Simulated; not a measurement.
# Lu2N2, PBE: a self-consistent calculation at fixed positions

Program: an electronic-structure code (development build), plane waves with its own PAW datasets. The cell is strained, with displaced atoms. It was generated, and needn't be a real material.

## Input

Lengths are in Å, energies in eV and positions fractional. Keys for the starting density, mixing and convergence are left out.

```yaml
crystal:
  lattice:
    - [-2.385705, -0.012632, 2.362309]
    - [2.307045, 0.005845, 2.283649]
    - [0.018477, 4.654708, -0.006787]
  atoms:
    - { symbol: Lu, position: [0.977111, 0.964703, 0.019279] }
    - { symbol: Lu, position: [0.43455, 0.523309, 0.485262] }
    - { symbol: "N", position: [0.033476, 0.009211, 0.436989] }
    - { symbol: "N", position: [0.507032, 0.498057, 0.031377] }
kpoints:
  mp_grid: { grid: [5, 6, 4], shift: [0.5, 0.0, 0.5] }
magnetization:
  spin_polarized: false
scf:
  occupations: { method: fermi_dirac }
  lower_state_search: "off"
hamiltonian:
  pseudopotentials: { kind: paw }
  xc: pbe
basis:
  ecutwfc: 420
```

## Result

- Free energy: -30238.4041 eV per cell, -7559.6010 eV per atom (its zero depends on the PAW datasets)
- Energy extrapolated to zero smearing: -30238.4040 eV per cell
- Valence electrons: 60
- k-points at the start of the run: 60
- Spin: not polarised

Electrons near each atom are the smooth valence density's integral over a sphere (radii in Å: Lu 1.40, N 1.02). The spheres may overlap, only waves up to 11 Å⁻¹ are summed, and the values aren't ionic charges.

| Atom | Electrons |
|---|---|
| Lu 1 | 23.56 |
| Lu 2 | 23.47 |
| N 3 | 5.10 |
| N 4 | 4.98 |

Long-wave Fourier components of the smooth valence density, as its integral over the cell times exp(-iG·r), in electrons:

| h k l | d, Å | Re | Im |
|---|---|---|---|
| 0 0 1 | 4.655 | 0.22 | -7.08 |
| 1 0 0 | 3.357 | 1.26 | -5.36 |
| 0 1 0 | 3.246 | -0.23 | 6.35 |
| 1 0 -1 | 2.733 | 25.3 | 10.8 |
| 1 0 1 | 2.713 | 24.1 | 8.39 |
| 0 1 1 | 2.667 | 25.9 | 0.28 |
| 0 1 -1 | 2.658 | 24.7 | 2.33 |
| 1 -1 0 | 2.345 | 32.3 | 5.95 |
| 0 0 2 | 2.327 | 32.7 | 0.12 |
| 1 1 0 | 2.322 | 32.7 | 8.07 |
| 1 -1 -1 | 2.101 | 1.71 | -3.83 |
| 1 -1 1 | 2.088 | 2.38 | -11.6 |
| 1 1 -1 | 2.080 | -0.88 | 5.60 |
| 1 1 1 | 2.075 | 0.33 | -2.15 |

This state isn't known to be the ground state.
